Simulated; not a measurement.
# Pb2S2, BLYP: a self-consistent calculation at fixed positions

Program: an electronic-structure code (development build), plane waves with its own PAW datasets. The cell is strained, with displaced atoms. It was generated, and needn't be a real material.

## Input

Lengths are in Å, energies in eV and positions fractional. Keys for the starting density, mixing and convergence are left out.

```yaml
crystal:
  lattice:
    - [-2.893446, -0.010419, 2.878968]
    - [2.915836, 0.023449, 2.901359]
    - [0.033868, 5.729261, 0.01303]
  atoms:
    - { symbol: Pb, position: [0.990606, 0.987408, 0.980128] }
    - { symbol: Pb, position: [0.473387, 0.453041, 0.500807] }
    - { symbol: S, position: [0.997761, 0.961083, 0.52436] }
    - { symbol: S, position: [0.50445, 0.52326, 0.973677] }
kpoints:
  mp_grid: { grid: [5, 5, 3], shift: [0.0, 0.5, 0.5] }
magnetization:
  spin_polarized: false
scf:
  occupations: { method: fermi_dirac }
  lower_state_search: "off"
hamiltonian:
  pseudopotentials: { kind: paw }
  xc: blyp
basis:
  ecutwfc: 420
```

## Result

- Free energy: -25684.0792 eV per cell, -6421.0198 eV per atom (its zero depends on the PAW datasets)
- Energy extrapolated to zero smearing: -25684.0783 eV per cell
- Valence electrons: 40
- k-points at the start of the run: 38
- Spin: not polarised

Electrons near each atom are the smooth valence density's integral over a sphere (radii in Å: Pb 1.40, S 1.32). The spheres may overlap, only waves up to 11 Å⁻¹ are summed, and the values aren't ionic charges.

| Atom | Electrons |
|---|---|
| Pb 1 | 11.99 |
| Pb 2 | 11.95 |
| S 3 | 5.39 |
| S 4 | 5.37 |

Long-wave Fourier components of the smooth valence density, as its integral over the cell times exp(-iG·r), in electrons:

| h k l | d, Å | Re | Im |
|---|---|---|---|
| 0 0 1 | 5.729 | -0.08 | 3.00 |
| 0 1 0 | 4.113 | 0.32 | -0.51 |
| 1 0 0 | 4.082 | 0.12 | -0.86 |
| 0 1 1 | 3.360 | 9.69 | 3.68 |
| 1 0 -1 | 3.332 | 10.1 | 0.95 |
| 0 1 -1 | 3.323 | 10.2 | 1.80 |
| 1 0 1 | 3.316 | 9.97 | 2.81 |
| 1 -1 0 | 2.904 | 19.4 | -1.35 |
| 1 1 0 | 2.890 | 18.5 | 4.35 |
| 0 0 2 | 2.865 | 18.8 | 1.72 |
| 1 -1 -1 | 2.603 | -0.01 | -0.03 |
| 1 1 1 | 2.585 | 0.45 | -1.42 |
| 1 -1 1 | 2.578 | 0.09 | 2.77 |
| 1 1 -1 | 2.576 | 0.72 | -4.17 |

This state isn't known to be the ground state.
